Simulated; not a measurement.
# Y4Cl4Mo4O16, PBE: a self-consistent calculation at fixed positions

Program: an electronic-structure code (development build), plane waves with its own PAW datasets. The cell is disordered. It was generated, and needn't be a real material.

## Input

Lengths are in Å, energies in eV and positions fractional. Keys for the starting density, mixing and convergence are left out.

```yaml
crystal:
  lattice:
    - [7.97211, 1.601496, 1.426478]
    - [-0.065921, 7.496296, -0.177231]
    - [-0.205768, 0.327615, 8.633666]
  atoms:
    - { symbol: "Y", position: [0.43866, 0.157233, 0.875832] }
    - { symbol: "Y", position: [0.69697, 0.195479, 0.500813] }
    - { symbol: "Y", position: [0.701509, 0.730207, 0.970982] }
    - { symbol: "Y", position: [0.287608, 0.531214, 0.617482] }
    - { symbol: Cl, position: [0.512364, 0.433338, 0.103852] }
    - { symbol: Cl, position: [0.391519, 0.699588, 0.292976] }
    - { symbol: Cl, position: [0.32097, 0.00288, 0.189083] }
    - { symbol: Cl, position: [0.274001, 0.750291, 0.023107] }
    - { symbol: Mo, position: [0.834123, 0.746785, 0.37534] }
    - { symbol: Mo, position: [0.778185, 0.130826, 0.100279] }
    - { symbol: Mo, position: [0.10594, 0.234403, 0.421411] }
    - { symbol: Mo, position: [0.024718, 0.363803, 0.909014] }
    - { symbol: O, position: [0.594172, 0.563504, 0.419665] }
    - { symbol: O, position: [0.097867, 0.89084, 0.29249] }
    - { symbol: O, position: [0.532879, 0.501647, 0.821431] }
    - { symbol: O, position: [0.589292, 0.692118, 0.667075] }
    - { symbol: O, position: [0.435405, 0.180144, 0.326547] }
    - { symbol: O, position: [0.046965, 0.010423, 0.896323] }
    - { symbol: O, position: [0.069818, 0.844118, 0.523561] }
    - { symbol: O, position: [0.141876, 0.624366, 0.245969] }
    - { symbol: O, position: [0.315553, 0.429467, 0.302032] }
    - { symbol: O, position: [0.361925, 0.847681, 0.740985] }
    - { symbol: O, position: [0.293849, 0.065597, 0.613186] }
    - { symbol: O, position: [0.02292, 0.66392, 0.063288] }
    - { symbol: O, position: [0.042288, 0.7523, 0.842173] }
    - { symbol: O, position: [0.867875, 0.479011, 0.5744] }
    - { symbol: O, position: [0.210455, 0.34667, 0.130657] }
    - { symbol: O, position: [0.9927, 0.086315, 0.683474] }
kpoints:
  mp_grid: { grid: [3, 3, 2], shift: [0.5, 0.5, 0.5] }
magnetization:
  spin_polarized: false
scf:
  occupations: { method: fermi_dirac }
  lower_state_search: "off"
hamiltonian:
  pseudopotentials: { kind: paw }
  xc: pbe
basis:
  ecutwfc: 420
```

## Result

- Free energy: -48553.1212 eV per cell, -1734.0400 eV per atom (its zero depends on the PAW datasets)
- Energy extrapolated to zero smearing: -48552.5745 eV per cell
- Valence electrons: 224
- k-points at the start of the run: 9
- Spin: not polarised

Electrons near each atom are the smooth valence density's integral over a sphere (radii in Å: Y 1.40, Cl 1.28, Mo 1.40, O 0.95). The spheres may overlap, only waves up to 11 Å⁻¹ are summed, and the values aren't ionic charges.

| Atom | Electrons |
|---|---|
| Y 1 | 8.58 |
| Y 2 | 8.57 |
| Y 3 | 8.53 |
| Y 4 | 8.48 |
| Cl 5 | 6.14 |
| Cl 6 | 6.13 |
| Cl 7 | 6.12 |
| Cl 8 | 6.06 |
| Mo 9 | 11.82 |
| Mo 10 | 12.00 |
| Mo 11 | 11.85 |
| Mo 12 | 11.96 |
| O 13 | 5.34 |
| O 14 | 5.28 |
| O 15 | 5.32 |
| O 16 | 5.21 |
| O 17 | 5.32 |
| O 18 | 5.22 |
| O 19 | 5.22 |
| O 20 | 5.26 |
| O 21 | 5.32 |
| O 22 | 5.23 |
| O 23 | 5.24 |
| O 24 | 5.27 |
| O 25 | 5.26 |
| O 26 | 5.30 |
| O 27 | 5.31 |
| O 28 | 5.23 |

Long-wave Fourier components of the smooth valence density, as its integral over the cell times exp(-iG·r), in electrons:

| h k l | d, Å | Re | Im |
|---|---|---|---|
| 0 0 1 | 8.534 | 0.18 | -11.7 |
| 1 0 0 | 8.018 | 12.4 | -22.0 |
| 0 1 0 | 7.374 | -6.96 | 2.21 |
| 1 0 1 | 6.363 | -3.46 | -0.38 |
| 1 1 0 | 5.996 | 6.45 | 1.83 |
| 0 1 -1 | 5.620 | 1.44 | -1.41 |
| 0 1 1 | 5.540 | 0.42 | 2.19 |
| 1 0 -1 | 5.434 | 3.60 | 1.04 |
| 1 1 1 | 5.170 | 21.0 | 10.4 |
| 1 -1 0 | 4.995 | 13.8 | -2.54 |
| 1 1 -1 | 4.679 | -23.6 | 6.39 |
| 1 -1 1 | 4.528 | -13.5 | 3.39 |
| 0 0 2 | 4.267 | 8.87 | 12.7 |
| 1 -1 -1 | 4.122 | -12.6 | 7.74 |

This state isn't known to be the ground state.
